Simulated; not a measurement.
# YbGe2Pd2, PBE: a self-consistent calculation at fixed positions

Program: an electronic-structure code (development build), plane waves with its own PAW datasets. The cell matches entry 1540945 of the Crystallography Open Database, at 1.027 times its volume per atom.

## Input

Lengths are in Å, energies in eV and positions fractional. Keys for the starting density, mixing and convergence are left out.

```yaml
crystal:
  lattice:
    - [0.0, 4.321929, 0.0]
    - [4.321929, 0.0, 0.0]
    - [2.160964, 2.160964, -5.044654]
  atoms:
    - { symbol: Yb, position: [0.0, 0.0, 0.0] }
    - { symbol: Ge, position: [0.375, 0.375, 0.25] }
    - { symbol: Ge, position: [0.625, 0.625, 0.75] }
    - { symbol: Pd, position: [0.75, 0.25, 0.5] }
    - { symbol: Pd, position: [0.25, 0.75, 0.5] }
kpoints:
  mp_grid: { grid: [5, 5, 4], shift: [0.5, 0.5, 0.5] }
magnetization:
  spin_polarized: false
scf:
  occupations: { method: fermi_dirac }
  lower_state_search: "off"
hamiltonian:
  pseudopotentials: { kind: paw }
  xc: pbe
basis:
  ecutwfc: 420
```

## Result

- Free energy: -36334.3434 eV per cell, -7266.8687 eV per atom (its zero depends on the PAW datasets)
- Energy extrapolated to zero smearing: -36334.2538 eV per cell
- Valence electrons: 88
- k-points at the start of the run: 30
- Spin: not polarised

Electrons near each atom are the smooth valence density's integral over a sphere (radii in Å: Yb 1.40, Ge 1.40, Pd 1.40). The spheres may overlap, only waves up to 11 Å⁻¹ are summed, and the values aren't ionic charges.

| Atom | Electrons |
|---|---|
| Yb 1 | 21.95 |
| Ge 2 | 13.19 |
| Ge 3 | 13.19 |
| Pd 4 | 17.47 |
| Pd 5 | 17.47 |

Long-wave Fourier components of the smooth valence density, as its integral over the cell times exp(-iG·r), in electrons:

| h k l | d, Å | Re | Im |
|---|---|---|---|
| 0 0 1 | 5.045 | -10.1 | 0.00 |
| 0 1 0 | 3.973 | 3.16 | 0.00 |
| 0 1 1 | 3.973 | 3.16 | 0.00 |
| 1 0 0 | 3.973 | 3.16 | 0.00 |
| 1 0 1 | 3.973 | 3.16 | 0.00 |
| 1 1 1 | 3.056 | 12.4 | 0.00 |
| 1 -1 0 | 3.056 | 12.4 | 0.00 |
| 0 1 2 | 2.654 | 27.8 | 0.00 |
| 0 1 -1 | 2.654 | 27.8 | 0.00 |
| 1 0 2 | 2.654 | 27.8 | 0.00 |
| 1 0 -1 | 2.654 | 27.8 | 0.00 |
| 1 1 0 | 2.614 | 35.6 | 0.00 |
| 1 1 2 | 2.614 | 35.6 | 0.00 |
| 1 -1 1 | 2.614 | 35.6 | 0.00 |

This state isn't known to be the ground state.
